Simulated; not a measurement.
# O4Mn2Ag2, r2SCAN: a self-consistent calculation at fixed positions

Program: an electronic-structure code (development build), plane waves with its own PAW datasets. The cell is a known structure type with other elements put in, at an estimated volume. It was generated, and needn't be a real material.

## Input

Lengths are in Å, energies in eV and positions fractional. Keys for the starting density, mixing and convergence are left out.

```yaml
crystal:
  lattice:
    - [5.81709653, 0.0, 0.0]
    - [0.0, 2.7829476, 0.0]
    - [-1.87294088, 0.0, 5.72822974]
  atoms:
    - { symbol: O, position: [0.2969, 0.504, 0.3561] }
    - { symbol: O, position: [0.7031, 0.004, 0.1439] }
    - { symbol: O, position: [0.7031, 0.496, 0.6439] }
    - { symbol: O, position: [0.2969, 0.996, 0.8561] }
    - { symbol: Mn, position: [0.5, 0.0, 0.5] }
    - { symbol: Mn, position: [0.5, 0.5, 0.0] }
    - { symbol: Ag, position: [0.0, 0.0, 0.0] }
    - { symbol: Ag, position: [0.0, 0.5, 0.5] }
kpoints:
  mp_grid: { grid: [3, 6, 3], shift: [0.0, 0.5, 0.0] }
magnetization:
  spin_polarized: false
scf:
  occupations: { method: fermi_dirac }
  lower_state_search: "off"
hamiltonian:
  pseudopotentials: { kind: paw }
  xc: r2scan
basis:
  ecutwfc: 500
```

## Result

- Free energy: -25284.2722 eV per cell, -3160.5340 eV per atom (its zero depends on the PAW datasets)
- Energy extrapolated to zero smearing: -25284.0764 eV per cell
- Valence electrons: 92
- k-points at the start of the run: 15
- Spin: not polarised

Electrons near each atom are the smooth valence density's integral over a sphere (radii in Å: O 0.95, Mn 1.40, Ag 1.40). The spheres may overlap, only waves up to 11 Å⁻¹ are summed, and the values aren't ionic charges.

| Atom | Electrons |
|---|---|
| O 1 | 5.73 |
| O 2 | 5.73 |
| O 3 | 5.73 |
| O 4 | 5.73 |
| Mn 5 | 15.62 |
| Mn 6 | 15.62 |
| Ag 7 | 18.07 |
| Ag 8 | 18.07 |

Long-wave Fourier components of the smooth valence density, as its integral over the cell times exp(-iG·r), in electrons:

| h k l | d, Å | Re | Im |
|---|---|---|---|
| 1 0 0 | 5.529 | 0.53 | 0.00 |
| 1 0 -2 | 2.944 | -10.5 | 0.00 |
| 0 0 2 | 2.864 | 40.4 | 0.00 |
| 2 0 0 | 2.764 | 29.4 | 0.00 |
| 0 1 1 | 2.503 | 13.1 | 0.00 |
| 0 1 -1 | 2.503 | 13.1 | 0.00 |
| 1 1 0 | 2.486 | 0.37 | 0.00 |
| 1 -1 0 | 2.486 | -0.37 | 0.00 |
| 1 1 -1 | 2.406 | 24.8 | 0.00 |
| 1 -1 -1 | 2.406 | 24.8 | 0.00 |
| 2 0 -2 | 2.396 | 49.7 | 0.00 |
| 1 0 2 | 2.271 | 16.8 | 0.00 |
| 1 1 1 | 2.172 | 42.6 | 0.00 |
| 1 -1 1 | 2.172 | 42.6 | 0.00 |

This state isn't known to be the ground state.
